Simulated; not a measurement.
# O2Rb2Sb, PBE: a self-consistent calculation at fixed positions

Program: an electronic-structure code (development build), plane waves with its own PAW datasets. The cell is a known structure type with other elements put in, then strained and with its atoms displaced. It was generated, and needn't be a real material.

## Input

Lengths are in Å, energies in eV and positions fractional. Keys for the starting density, mixing and convergence are left out.

```yaml
crystal:
  lattice:
    - [0.055383, 4.038032, 0.040573]
    - [4.321007, 0.055383, -0.02624]
    - [2.233272, 1.977006, -7.04083]
  atoms:
    - { symbol: O, position: [0.140518, 0.126632, 0.723397] }
    - { symbol: O, position: [0.872894, 0.867351, 0.275946] }
    - { symbol: Rb, position: [0.340867, 0.327273, 0.327049] }
    - { symbol: Rb, position: [0.667434, 0.667352, 0.693598] }
    - { symbol: Sb, position: [0.011839, 0.990873, 0.995251] }
kpoints:
  mp_grid: { grid: [5, 5, 3], shift: [0.0, 0.0, 0.0] }
magnetization:
  spin_polarized: false
scf:
  occupations: { method: fermi_dirac }
  lower_state_search: "off"
hamiltonian:
  pseudopotentials: { kind: paw }
  xc: pbe
basis:
  ecutwfc: 420
```

## Result

- Free energy: -14153.8238 eV per cell, -2830.7648 eV per atom (its zero depends on the PAW datasets)
- Energy extrapolated to zero smearing: -14153.7844 eV per cell
- Valence electrons: 45
- k-points at the start of the run: 38
- Spin: not polarised

Electrons near each atom are the smooth valence density's integral over a sphere (radii in Å: O 0.95, Rb 1.40, Sb 1.40). The spheres may overlap, only waves up to 11 Å⁻¹ are summed, and the values aren't ionic charges.

| Atom | Electrons |
|---|---|
| O 1 | 5.64 |
| O 2 | 5.59 |
| Rb 3 | 7.49 |
| Rb 4 | 7.49 |
| Sb 5 | 13.34 |

Long-wave Fourier components of the smooth valence density, as its integral over the cell times exp(-iG·r), in electrons:

| h k l | d, Å | Re | Im |
|---|---|---|---|
| 0 0 1 | 7.046 | 5.24 | 0.76 |
| 0 1 1 | 4.145 | 10.3 | 1.43 |
| 0 1 0 | 4.115 | 12.6 | 0.68 |
| 1 0 0 | 3.901 | 11.7 | -0.93 |
| 1 0 1 | 3.860 | 10.7 | -0.16 |
| 0 0 2 | 3.523 | -6.19 | 1.42 |
| 0 1 2 | 3.200 | 9.52 | -0.08 |
| 0 1 -1 | 3.159 | 10.2 | 0.87 |
| 1 0 -1 | 3.092 | 9.73 | -0.26 |
| 1 0 2 | 3.031 | 9.11 | -1.13 |
| 1 1 1 | 2.989 | 26.0 | -0.69 |
| 1 -1 0 | 2.911 | 25.3 | -2.02 |
| 1 1 0 | 2.758 | 3.66 | -0.09 |
| 1 1 2 | 2.746 | 3.71 | 0.73 |

This state isn't known to be the ground state.
